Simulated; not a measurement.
# Zr3GaO8, PBE: a self-consistent calculation at fixed positions

Program: an electronic-structure code (development build), plane waves with its own PAW datasets. The cell is a known structure type with other elements put in, then strained and with its atoms displaced. It was generated, and needn't be a real material.

## Input

Lengths are in Å, energies in eV and positions fractional. Keys for the starting density, mixing and convergence are left out.

```yaml
crystal:
  lattice:
    - [0.00119, 5.099808, -0.016186]
    - [4.941599, 0.00119, -0.010984]
    - [2.482864, 2.5674, -5.233694]
  atoms:
    - { symbol: Zr, position: [0.511064, 0.478726, 0.980956] }
    - { symbol: Zr, position: [0.782361, 0.260404, 0.500615] }
    - { symbol: Zr, position: [0.237431, 0.725276, 0.512973] }
    - { symbol: Ga, position: [0.018618, 0.004052, 0.003096] }
    - { symbol: O, position: [0.563225, 0.519376, 0.332773] }
    - { symbol: O, position: [0.465542, 0.850244, 0.689015] }
    - { symbol: O, position: [0.164495, 0.162888, 0.291692] }
    - { symbol: O, position: [0.887322, 0.469456, 0.67753] }
    - { symbol: O, position: [0.279485, 0.297643, 0.835361] }
    - { symbol: O, position: [0.684409, 0.115893, 0.19156] }
    - { symbol: O, position: [0.875348, 0.863704, 0.808573] }
    - { symbol: O, position: [0.163783, 0.71393, 0.159641] }
kpoints:
  mp_grid: { grid: [4, 4, 4], shift: [0.0, 0.0, 0.0] }
magnetization:
  spin_polarized: false
scf:
  occupations: { method: fermi_dirac }
  lower_state_search: "off"
hamiltonian:
  pseudopotentials: { kind: paw }
  xc: pbe
basis:
  ecutwfc: 420
```

## Result

- Free energy: -20885.8233 eV per cell, -1740.4853 eV per atom (its zero depends on the PAW datasets)
- Energy extrapolated to zero smearing: -20885.7251 eV per cell
- Valence electrons: 97
- k-points at the start of the run: 36
- Spin: not polarised

Electrons near each atom are the smooth valence density's integral over a sphere (radii in Å: Zr 1.40, Ga 1.40, O 0.95). The spheres may overlap, only waves up to 11 Å⁻¹ are summed, and the values aren't ionic charges.

| Atom | Electrons |
|---|---|
| Zr 1 | 10.31 |
| Zr 2 | 10.40 |
| Zr 3 | 10.52 |
| Ga 4 | 14.05 |
| O 5 | 5.74 |
| O 6 | 5.73 |
| O 7 | 5.79 |
| O 8 | 5.97 |
| O 9 | 5.90 |
| O 10 | 5.68 |
| O 11 | 5.70 |
| O 12 | 5.75 |

Long-wave Fourier components of the smooth valence density, as its integral over the cell times exp(-iG·r), in electrons:

| h k l | d, Å | Re | Im |
|---|---|---|---|
| 0 0 1 | 5.220 | 3.20 | 1.64 |
| 1 0 1 | 4.594 | 1.10 | -1.87 |
| 1 0 0 | 4.571 | 4.70 | -2.22 |
| 0 1 1 | 4.474 | 2.83 | -3.11 |
| 0 1 0 | 4.459 | 0.79 | -1.44 |
| 1 1 1 | 3.550 | 5.58 | -1.86 |
| 1 -1 0 | 3.548 | 5.11 | -0.60 |
| 1 1 2 | 2.946 | 27.2 | -1.96 |
| 1 -1 1 | 2.936 | 24.2 | -1.88 |
| 1 -1 -1 | 2.933 | 26.9 | -3.34 |
| 1 1 0 | 2.925 | 23.0 | -0.99 |
| 1 0 2 | 2.883 | 6.51 | -4.25 |
| 1 0 -1 | 2.866 | 6.63 | -4.53 |
| 0 1 2 | 2.851 | 7.31 | -3.25 |

This state isn't known to be the ground state.
